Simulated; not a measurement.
# Cu4Ge2S6, r2SCAN: a self-consistent calculation at fixed positions

Program: an electronic-structure code (development build), plane waves with its own PAW datasets. The cell is a known structure type with other elements put in, at an estimated volume. It was generated, and needn't be a real material.

## Input

Lengths are in Å, energies in eV and positions fractional. Keys for the starting density, mixing and convergence are left out.

```yaml
crystal:
  lattice:
    - [6.411685, 0.0, 0.0]
    - [3.205842, -5.617031, 0.0]
    - [2.035795, 0.0, -6.08011]
  atoms:
    - { symbol: Cu, position: [0.91333, 0.17314, 0.50006] }
    - { symbol: Cu, position: [0.08647, 0.82686, 6.0e-05] }
    - { symbol: Cu, position: [0.26812, 0.49354, 0.49537] }
    - { symbol: Cu, position: [0.76166, 0.50646, 0.99537] }
    - { symbol: Ge, position: [0.61403, 0.82826, 0.47698] }
    - { symbol: Ge, position: [0.44229, 0.17174, 0.97698] }
    - { symbol: S, position: [0.3054, 0.1622, 0.35999] }
    - { symbol: S, position: [0.4676, 0.8378, 0.85999] }
    - { symbol: S, position: [0.63438, 0.50884, 0.36828] }
    - { symbol: S, position: [0.14322, 0.49116, 0.86828] }
    - { symbol: S, position: [0.9764, 0.8315, 0.37532] }
    - { symbol: S, position: [0.8079, 0.1685, 0.87532] }
kpoints:
  mp_grid: { grid: [4, 3, 3], shift: [0.0, 0.0, 0.0] }
magnetization:
  spin_polarized: false
scf:
  occupations: { method: tetrahedron }
  lower_state_search: "off"
hamiltonian:
  pseudopotentials: { kind: paw }
  xc: r2scan
basis:
  ecutwfc: 500
```

## Result

- Free energy: -40570.5498 eV per cell, -3380.8792 eV per atom (its zero depends on the PAW datasets)
- Valence electrons: 140
- k-points at the start of the run: 19
- Spin: not polarised

Electrons near each atom are the smooth valence density's integral over a sphere (radii in Å: Cu 1.40, Ge 1.40, S 1.32). The spheres may overlap, only waves up to 11 Å⁻¹ are summed, and the values aren't ionic charges.

| Atom | Electrons |
|---|---|
| Cu 1 | 18.83 |
| Cu 2 | 18.83 |
| Cu 3 | 18.88 |
| Cu 4 | 18.88 |
| Ge 5 | 13.28 |
| Ge 6 | 13.28 |
| S 7 | 5.45 |
| S 8 | 5.45 |
| S 9 | 5.55 |
| S 10 | 5.55 |
| S 11 | 5.54 |
| S 12 | 5.54 |

Long-wave Fourier components of the smooth valence density, as its integral over the cell times exp(-iG·r), in electrons:

| h k l | d, Å | Re | Im |
|---|---|---|---|
| 0 1 0 | 5.617 | -7.10 | 0.00 |
| 1 1 0 | 5.347 | 8.60 | 3.36 |
| 1 0 0 | 5.347 | 8.60 | 3.36 |
| 1 1 1 | 4.722 | -1.95 | -4.27 |
| 1 0 1 | 4.722 | 1.95 | 4.27 |
| 0 1 1 | 4.126 | 2.86 | 9.97 |
| 0 1 -1 | 4.126 | -2.86 | 9.97 |
| 1 1 -1 | 3.553 | -0.46 | -4.60 |
| 1 0 -1 | 3.553 | 0.46 | 4.60 |
| 1 2 0 | 3.188 | 1.06 | -0.22 |
| 1 -1 0 | 3.188 | 1.06 | -0.22 |
| 0 0 2 | 3.040 | 75.7 | 23.1 |
| 2 1 0 | 3.040 | 79.1 | 3.72 |
| 1 2 1 | 3.040 | 18.5 | 77.1 |

This state isn't known to be the ground state.
